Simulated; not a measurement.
# Ru2Ga2Nd, PBE: a self-consistent calculation at fixed positions

Program: an electronic-structure code (development build), plane waves with its own PAW datasets. The cell is a known structure type with other elements put in, then strained and with its atoms displaced. It was generated, and needn't be a real material.

## Input

Lengths are in Å, energies in eV and positions fractional. Keys for the starting density, mixing and convergence are left out.

```yaml
crystal:
  lattice:
    - [0.011978, 4.097676, 0.063913]
    - [4.195624, 0.011978, -0.023578]
    - [2.131216, 1.980511, -4.761514]
  atoms:
    - { symbol: Ru, position: [0.750522, 0.262394, 0.490597] }
    - { symbol: Ru, position: [0.250725, 0.742705, 0.498915] }
    - { symbol: Ga, position: [0.378571, 0.373661, 0.241115] }
    - { symbol: Ga, position: [0.625567, 0.609056, 0.763545] }
    - { symbol: Nd, position: [0.993266, 0.003994, 0.995273] }
kpoints:
  mp_grid: { grid: [5, 5, 4], shift: [0.5, 0.5, 0.5] }
magnetization:
  spin_polarized: false
scf:
  occupations: { method: fermi_dirac }
  lower_state_search: "off"
hamiltonian:
  pseudopotentials: { kind: paw }
  xc: pbe
basis:
  ecutwfc: 420
```

## Result

- Free energy: -26654.2681 eV per cell, -5330.8536 eV per atom (its zero depends on the PAW datasets)
- Energy extrapolated to zero smearing: -26653.9924 eV per cell
- Valence electrons: 72
- k-points at the start of the run: 50
- Spin: not polarised

Electrons near each atom are the smooth valence density's integral over a sphere (radii in Å: Ru 1.40, Ga 1.40, Nd 1.40). The spheres may overlap, only waves up to 11 Å⁻¹ are summed, and the values aren't ionic charges.

| Atom | Electrons |
|---|---|
| Ru 1 | 15.40 |
| Ru 2 | 15.39 |
| Ga 3 | 12.91 |
| Ga 4 | 12.81 |
| Nd 5 | 11.64 |

Long-wave Fourier components of the smooth valence density, as its integral over the cell times exp(-iG·r), in electrons:

| h k l | d, Å | Re | Im |
|---|---|---|---|
| 0 0 1 | 4.780 | -14.5 | -0.58 |
| 0 1 1 | 3.858 | -5.48 | -0.54 |
| 0 1 0 | 3.825 | -8.06 | -1.02 |
| 1 0 0 | 3.808 | -6.14 | 0.56 |
| 1 0 1 | 3.723 | -6.27 | 1.04 |
| 1 1 1 | 2.940 | 5.36 | 0.53 |
| 1 -1 0 | 2.922 | 5.33 | -1.02 |
| 1 0 -1 | 2.554 | 15.4 | 0.10 |
| 0 1 2 | 2.552 | 15.5 | 0.43 |
| 1 -1 -1 | 2.527 | 21.7 | -0.17 |
| 0 1 -1 | 2.524 | 16.6 | 0.35 |
| 1 1 0 | 2.520 | 22.0 | -0.19 |
| 1 1 2 | 2.488 | 22.1 | 1.12 |
| 1 0 2 | 2.478 | 13.8 | 0.03 |

This state isn't known to be the ground state.
